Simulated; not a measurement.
# Hg5P3, PBE: a self-consistent calculation at fixed positions

Program: an electronic-structure code (development build), plane waves with its own PAW datasets. The cell is a slab in vacuum. It was generated, and needn't be a real material.

## Input

Lengths are in Å, energies in eV and positions fractional. Keys for the starting density, mixing and convergence are left out.

```yaml
crystal:
  lattice:
    - [9.682709, 0.0, 0.0]
    - [-1.522284, 5.173987, 0.0]
    - [0.0, 0.0, 17.94086988]
  atoms:
    - { symbol: Hg, position: [0.699609, 0.936485, 0.50006521] }
    - { symbol: Hg, position: [0.184393, 0.163141, 0.44445353] }
    - { symbol: Hg, position: [0.939456, 0.490753, 0.47033021] }
    - { symbol: P, position: [0.500008, 0.697841, 0.54274015] }
    - { symbol: P, position: [0.206746, 0.063972, 0.55554647] }
    - { symbol: P, position: [0.852052, 0.238309, 0.55075473] }
    - { symbol: Hg, position: [0.368578, 0.909422, 0.50152287] }
    - { symbol: Hg, position: [0.519714, 0.479689, 0.44506792] }
kpoints:
  mp_grid: { grid: [2, 4, 1], shift: [0.0, 0.5, 0.0] }
magnetization:
  spin_polarized: false
scf:
  occupations: { method: fermi_dirac }
hamiltonian:
  pseudopotentials: { kind: paw }
  xc: pbe
basis:
  ecutwfc: 420
```

## Result

- Free energy: -71320.9873 eV per cell, -8915.1234 eV per atom (its zero depends on the PAW datasets)
- Energy extrapolated to zero smearing: -71320.8778 eV per cell
- Valence electrons: 115
- k-points at the start of the run: 4
- Spin: not polarised

Electrons near each atom are the smooth valence density's integral over a sphere (radii in Å: Hg 1.40, P 1.39). The spheres may overlap, only waves up to 11 Å⁻¹ are summed, and the values aren't ionic charges.

| Atom | Electrons |
|---|---|
| Hg 1 | 19.19 |
| Hg 2 | 18.82 |
| Hg 3 | 18.84 |
| P 4 | 5.82 |
| P 5 | 5.05 |
| P 6 | 5.65 |
| Hg 7 | 19.15 |
| Hg 8 | 18.80 |

Long-wave Fourier components of the smooth valence density, as its integral over the cell times exp(-iG·r), in electrons:

| h k l | d, Å | Re | Im |
|---|---|---|---|
| 0 0 1 | 17.941 | -110 | -12.3 |
| 1 0 0 | 9.289 | -12.9 | -4.63 |
| 0 0 2 | 8.970 | 94.9 | 22.6 |
| 1 0 1 | 8.249 | 9.08 | 4.20 |
| 1 0 -1 | 8.249 | 15.7 | 3.19 |
| 1 0 2 | 6.453 | -5.16 | -1.77 |
| 1 0 -2 | 6.453 | -16.9 | -0.61 |
| 0 0 3 | 5.980 | -74.4 | -29.5 |
| 1 -1 0 | 5.185 | 2.87 | 3.65 |
| 0 1 0 | 5.174 | 7.18 | -3.64 |
| 1 0 3 | 5.028 | 1.96 | -2.18 |
| 1 0 -3 | 5.028 | 16.3 | -2.16 |
| 1 -1 1 | 4.981 | -4.85 | -12.0 |
| 1 -1 -1 | 4.981 | 2.63 | 4.08 |

This state isn't known to be the ground state.
